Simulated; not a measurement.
# Fe2Sn2Ag4S8Na4O8Ga4, PBE: a self-consistent calculation at fixed positions

Program: an electronic-structure code (development build), plane waves with its own PAW datasets. The cell is a stack of two films. It was generated, and needn't be a real material.

## Input

Lengths are in Å, energies in eV and positions fractional. Keys for the starting density, mixing and convergence are left out.

```yaml
crystal:
  lattice:
    - [5.542121, 0.245793, -0.07304]
    - [0.28315, 6.447392, -0.028641]
    - [-0.211853, -0.072114, 16.232404]
  atoms:
    - { symbol: Fe, position: [0.108252, 0.505797, 0.121717] }
    - { symbol: Fe, position: [0.601738, 0.031774, 0.420214] }
    - { symbol: Sn, position: [0.604462, 0.006896, 0.114715] }
    - { symbol: Sn, position: [0.087176, 0.512377, 0.424513] }
    - { symbol: Ag, position: [0.586546, 0.513105, 0.264072] }
    - { symbol: Ag, position: [0.09314, 0.016591, 0.572493] }
    - { symbol: Ag, position: [0.0999, 0.022488, 0.271108] }
    - { symbol: Ag, position: [0.593538, 0.518496, 0.572636] }
    - { symbol: S, position: [0.337682, 0.762737, 0.19217] }
    - { symbol: S, position: [0.849346, 0.269783, 0.504339] }
    - { symbol: S, position: [0.333163, 0.27505, 0.036362] }
    - { symbol: S, position: [0.844103, 0.762905, 0.339494] }
    - { symbol: S, position: [0.841974, 0.274689, 0.192299] }
    - { symbol: S, position: [0.334488, 0.778109, 0.502026] }
    - { symbol: S, position: [0.851817, 0.760879, 0.036276] }
    - { symbol: S, position: [0.361694, 0.261753, 0.338302] }
    - { symbol: Na, position: [0.217004, 0.05366, 0.756911] }
    - { symbol: Na, position: [0.067318, 0.289838, 0.930944] }
    - { symbol: Na, position: [0.583846, 0.549191, 0.932631] }
    - { symbol: Na, position: [0.722099, 0.79691, 0.749872] }
    - { symbol: O, position: [0.041632, 0.329719, 0.774394] }
    - { symbol: O, position: [0.267501, 0.008392, 0.954863] }
    - { symbol: O, position: [0.749991, 0.84338, 0.95271] }
    - { symbol: O, position: [0.521972, 0.508595, 0.779178] }
    - { symbol: O, position: [0.615092, 0.086189, 0.805995] }
    - { symbol: O, position: [0.686464, 0.256608, 0.634921] }
    - { symbol: O, position: [0.168778, 0.575565, 0.632156] }
    - { symbol: O, position: [0.13442, 0.752744, 0.806474] }
    - { symbol: Ga, position: [0.701084, 0.297713, 0.751392] }
    - { symbol: Ga, position: [0.592743, 0.05232, 0.93201] }
    - { symbol: Ga, position: [0.103791, 0.808801, 0.926811] }
    - { symbol: Ga, position: [0.21182, 0.542013, 0.751621] }
kpoints:
  mp_grid: { grid: [3, 3, 2], shift: [0.0, 0.0, 0.0] }
magnetization:
  spin_polarized: false
scf:
  occupations: { method: gaussian, width: 0.2327 }
  lower_state_search: "off"
hamiltonian:
  pseudopotentials: { kind: paw }
  xc: pbe
basis:
  ecutwfc: 420
```

## Result

- Free energy: -84195.0954 eV per cell, -2631.0967 eV per atom (its zero depends on the PAW datasets)
- Energy extrapolated to zero smearing: -84194.7994 eV per cell
- Valence electrons: 320
- k-points at the start of the run: 10
- Spin: not polarised

Electrons near each atom are the smooth valence density's integral over a sphere (radii in Å: Fe 1.40, Sn 1.40, Ag 1.40, S 1.32, Na 1.40, O 0.95, Ga 1.40). The spheres may overlap, only waves up to 11 Å⁻¹ are summed, and the values aren't ionic charges.

| Atom | Electrons |
|---|---|
| Fe 1 | 15.35 |
| Fe 2 | 15.24 |
| Sn 3 | 12.31 |
| Sn 4 | 12.23 |
| Ag 5 | 18.28 |
| Ag 6 | 18.14 |
| Ag 7 | 18.18 |
| Ag 8 | 18.23 |
| S 9 | 5.40 |
| S 10 | 5.41 |
| S 11 | 5.44 |
| S 12 | 5.34 |
| S 13 | 5.41 |
| S 14 | 5.38 |
| S 15 | 6.48 |
| S 16 | 5.38 |
| Na 17 | 8.68 |
| Na 18 | 8.69 |
| Na 19 | 8.37 |
| Na 20 | 8.43 |
| O 21 | 5.77 |
| O 22 | 5.83 |
| O 23 | 6.22 |
| O 24 | 5.90 |
| O 25 | 5.74 |
| O 26 | 5.60 |
| O 27 | 5.46 |
| O 28 | 5.82 |
| Ga 29 | 13.87 |
| Ga 30 | 13.61 |
| Ga 31 | 13.06 |
| Ga 32 | 14.19 |

Long-wave Fourier components of the smooth valence density, as its integral over the cell times exp(-iG·r), in electrons:

| h k l | d, Å | Re | Im |
|---|---|---|---|
| 0 0 1 | 16.228 | 4.90 | 19.1 |
| 0 0 2 | 8.114 | -13.8 | 11.1 |
| 0 1 0 | 6.428 | -0.16 | -4.86 |
| 0 1 -1 | 5.991 | 8.71 | 15.1 |
| 0 1 1 | 5.962 | 15.2 | 3.31 |
| 1 0 0 | 5.525 | -1.08 | -2.15 |
| 0 0 3 | 5.409 | -6.26 | 14.3 |
| 1 0 -1 | 5.271 | 0.85 | -3.76 |
| 1 0 1 | 5.189 | 0.77 | -3.94 |
| 0 1 -2 | 5.056 | 26.1 | -12.4 |
| 0 1 2 | 5.021 | 16.5 | 31.5 |
| 1 0 -2 | 4.622 | 2.59 | 7.86 |
| 1 0 2 | 4.513 | -2.05 | -1.63 |
| 1 1 0 | 4.385 | 20.9 | 7.08 |

This state isn't known to be the ground state.
